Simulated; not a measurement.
# YAu2Si2, PBE: a self-consistent calculation at fixed positions

Program: an electronic-structure code (development build), plane waves with its own PAW datasets. The cell is a known structure type with other elements put in, then strained and with its atoms displaced. It was generated, and needn't be a real material.

## Input

Lengths are in Å, energies in eV and positions fractional. Keys for the starting density, mixing and convergence are left out.

```yaml
crystal:
  lattice:
    - [-0.018023, 4.239954, 0.022741]
    - [4.232813, -0.018023, -0.001596]
    - [2.109299, 2.083836, -4.967738]
  atoms:
    - { symbol: "Y", position: [0.989466, 0.997144, 0.010405] }
    - { symbol: Au, position: [0.761716, 0.232214, 0.500316] }
    - { symbol: Au, position: [0.259677, 0.776372, 0.497144] }
    - { symbol: Si, position: [0.356708, 0.347154, 0.282076] }
    - { symbol: Si, position: [0.632795, 0.607909, 0.750159] }
kpoints:
  mp_grid: { grid: [5, 5, 4], shift: [0.0, 0.0, 0.0] }
magnetization:
  spin_polarized: false
scf:
  occupations: { method: fermi_dirac }
  lower_state_search: "off"
hamiltonian:
  pseudopotentials: { kind: paw }
  xc: pbe
basis:
  ecutwfc: 420
```

## Result

- Free energy: -31420.7892 eV per cell, -6284.1578 eV per atom (its zero depends on the PAW datasets)
- Energy extrapolated to zero smearing: -31420.7747 eV per cell
- Valence electrons: 57
- k-points at the start of the run: 51
- Spin: not polarised

Electrons near each atom are the smooth valence density's integral over a sphere (radii in Å: Y 1.40, Au 1.40, Si 1.40). The spheres may overlap, only waves up to 11 Å⁻¹ are summed, and the values aren't ionic charges.

| Atom | Electrons |
|---|---|
| Y 1 | 8.82 |
| Au 2 | 18.28 |
| Au 3 | 18.30 |
| Si 4 | 3.99 |
| Si 5 | 3.67 |

Long-wave Fourier components of the smooth valence density, as its integral over the cell times exp(-iG·r), in electrons:

| h k l | d, Å | Re | Im |
|---|---|---|---|
| 0 0 1 | 4.978 | -23.9 | -0.74 |
| 1 0 0 | 3.916 | 4.47 | 0.37 |
| 0 1 1 | 3.896 | 0.63 | -0.36 |
| 0 1 0 | 3.894 | 8.07 | -0.35 |
| 1 0 1 | 3.886 | 3.65 | 0.22 |
| 1 -1 0 | 3.008 | -15.9 | 0.94 |
| 1 1 1 | 2.983 | -15.8 | 2.28 |
| 1 0 -1 | 2.627 | 5.51 | 0.73 |
| 0 1 2 | 2.612 | 7.78 | -0.59 |
| 0 1 -1 | 2.611 | 2.30 | 0.73 |
| 1 0 2 | 2.600 | 5.82 | -0.48 |
| 1 -1 -1 | 2.584 | 24.0 | -0.46 |
| 1 1 0 | 2.567 | 23.8 | -1.56 |
| 1 -1 1 | 2.565 | 23.9 | -0.68 |

This state isn't known to be the ground state.
